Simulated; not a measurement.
# F4Lu2, r2SCAN: a self-consistent calculation at fixed positions

Program: an electronic-structure code (development build), plane waves with its own PAW datasets. The cell is a known structure type with other elements put in, at an estimated volume. It was generated, and needn't be a real material.

## Input

Lengths are in Å, energies in eV and positions fractional. Keys for the starting density, mixing and convergence are left out.

```yaml
crystal:
  lattice:
    - [5.2111, 0.0, 0.0]
    - [0.0, 5.2111, 0.0]
    - [0.0, 0.0, 3.509871]
  atoms:
    - { symbol: F, position: [0.305, 0.305, 0.0] }
    - { symbol: F, position: [0.195, 0.805, 0.5] }
    - { symbol: F, position: [0.695, 0.695, 0.0] }
    - { symbol: F, position: [0.805, 0.195, 0.5] }
    - { symbol: Lu, position: [0.0, 0.0, 0.0] }
    - { symbol: Lu, position: [0.5, 0.5, 0.5] }
kpoints:
  mp_grid: { grid: [4, 4, 5], shift: [0.5, 0.5, 0.0] }
magnetization:
  spin_polarized: false
scf:
  occupations: { method: fermi_dirac, width: 0.0507 }
  lower_state_search: "off"
hamiltonian:
  pseudopotentials: { kind: paw }
  xc: r2scan
basis:
  ecutwfc: 500
```

## Result

- Free energy: -32734.3875 eV per cell, -5455.7313 eV per atom (its zero depends on the PAW datasets)
- Energy extrapolated to zero smearing: -32734.3624 eV per cell
- Valence electrons: 78
- k-points at the start of the run: 9
- Spin: not polarised

Electrons near each atom are the smooth valence density's integral over a sphere (radii in Å: F 0.96, Lu 1.40). The spheres may overlap, only waves up to 11 Å⁻¹ are summed, and the values aren't ionic charges.

| Atom | Electrons |
|---|---|
| F 1 | 6.77 |
| F 2 | 6.77 |
| F 3 | 6.77 |
| F 4 | 6.77 |
| Lu 5 | 22.89 |
| Lu 6 | 22.89 |

Long-wave Fourier components of the smooth valence density, as its integral over the cell times exp(-iG·r), in electrons:

| h k l | d, Å | Re | Im |
|---|---|---|---|
| 1 1 0 | 3.685 | 40.7 | 0.00 |
| 1 -1 0 | 3.685 | 40.7 | 0.00 |
| 0 1 1 | 2.911 | 26.5 | 0.00 |
| 0 1 -1 | 2.911 | 26.5 | 0.00 |
| 1 0 1 | 2.911 | 26.5 | 0.00 |
| 1 0 -1 | 2.911 | 26.5 | 0.00 |
| 0 2 0 | 2.606 | 16.0 | 0.00 |
| 2 0 0 | 2.606 | 16.0 | 0.00 |
| 1 1 1 | 2.541 | -17.4 | 0.00 |
| 1 1 -1 | 2.541 | -17.4 | 0.00 |
| 1 -1 1 | 2.541 | 17.4 | 0.00 |
| 1 -1 -1 | 2.541 | 17.4 | 0.00 |
| 1 2 0 | 2.330 | 11.3 | 0.00 |
| 1 -2 0 | 2.330 | -11.3 | 0.00 |

This state isn't known to be the ground state.
